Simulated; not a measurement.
# Si2Nd, LDA: a self-consistent calculation at fixed positions

Program: an electronic-structure code (development build), plane waves with its own PAW datasets. The cell is a known structure type with other elements put in, then strained and with its atoms displaced. It was generated, and needn't be a real material.

## Input

Lengths are in Å, energies in eV and positions fractional. Keys for the starting density, mixing and convergence are left out.

```yaml
crystal:
  lattice:
    - [4.248246, 0.0031, 0.022023]
    - [-2.121438, 3.679769, -0.015063]
    - [0.022512, -0.004783, 4.294563]
  atoms:
    - { symbol: Si, position: [0.321012, 0.625725, 0.451735] }
    - { symbol: Si, position: [0.686418, 0.383101, 0.499158] }
    - { symbol: Nd, position: [0.090896, 0.050111, 0.034718] }
kpoints:
  mp_grid: { grid: [5, 5, 4], shift: [0.0, 0.5, 0.5] }
magnetization:
  spin_polarized: false
scf:
  occupations: { method: fermi_dirac }
  lower_state_search: "off"
hamiltonian:
  pseudopotentials: { kind: paw }
  xc: lda
basis:
  ecutwfc: 420
```

## Result

- Free energy: -8361.1170 eV per cell, -2787.0390 eV per atom (its zero depends on the PAW datasets)
- Energy extrapolated to zero smearing: -8360.8324 eV per cell
- Valence electrons: 22
- k-points at the start of the run: 50
- Spin: not polarised

Electrons near each atom are the smooth valence density's integral over a sphere (radii in Å: Si 1.40, Nd 1.40). The spheres may overlap, only waves up to 11 Å⁻¹ are summed, and the values aren't ionic charges.

| Atom | Electrons |
|---|---|
| Si 1 | 3.47 |
| Si 2 | 3.42 |
| Nd 3 | 11.56 |

Long-wave Fourier components of the smooth valence density, as its integral over the cell times exp(-iG·r), in electrons:

| h k l | d, Å | Re | Im |
|---|---|---|---|
| 0 0 1 | 4.294 | 4.86 | -2.72 |
| 1 0 0 | 3.682 | 5.44 | -4.44 |
| 0 1 0 | 3.681 | 5.21 | -2.50 |
| 1 -1 0 | 3.677 | 6.78 | -2.10 |
| 1 -1 1 | 2.807 | 6.06 | -2.61 |
| 1 0 1 | 2.806 | 4.56 | -4.17 |
| 0 1 -1 | 2.798 | 6.95 | -0.77 |
| 0 1 1 | 2.792 | 6.45 | -2.80 |
| 1 0 -1 | 2.784 | 6.45 | -2.18 |
| 1 -1 -1 | 2.779 | 6.11 | -0.24 |
| 0 0 2 | 2.147 | 3.59 | -1.46 |
| 1 1 0 | 2.126 | 2.56 | -2.84 |
| 2 -1 0 | 2.124 | 2.74 | -2.72 |
| 1 -2 0 | 2.124 | 3.88 | 0.22 |

This state isn't known to be the ground state.
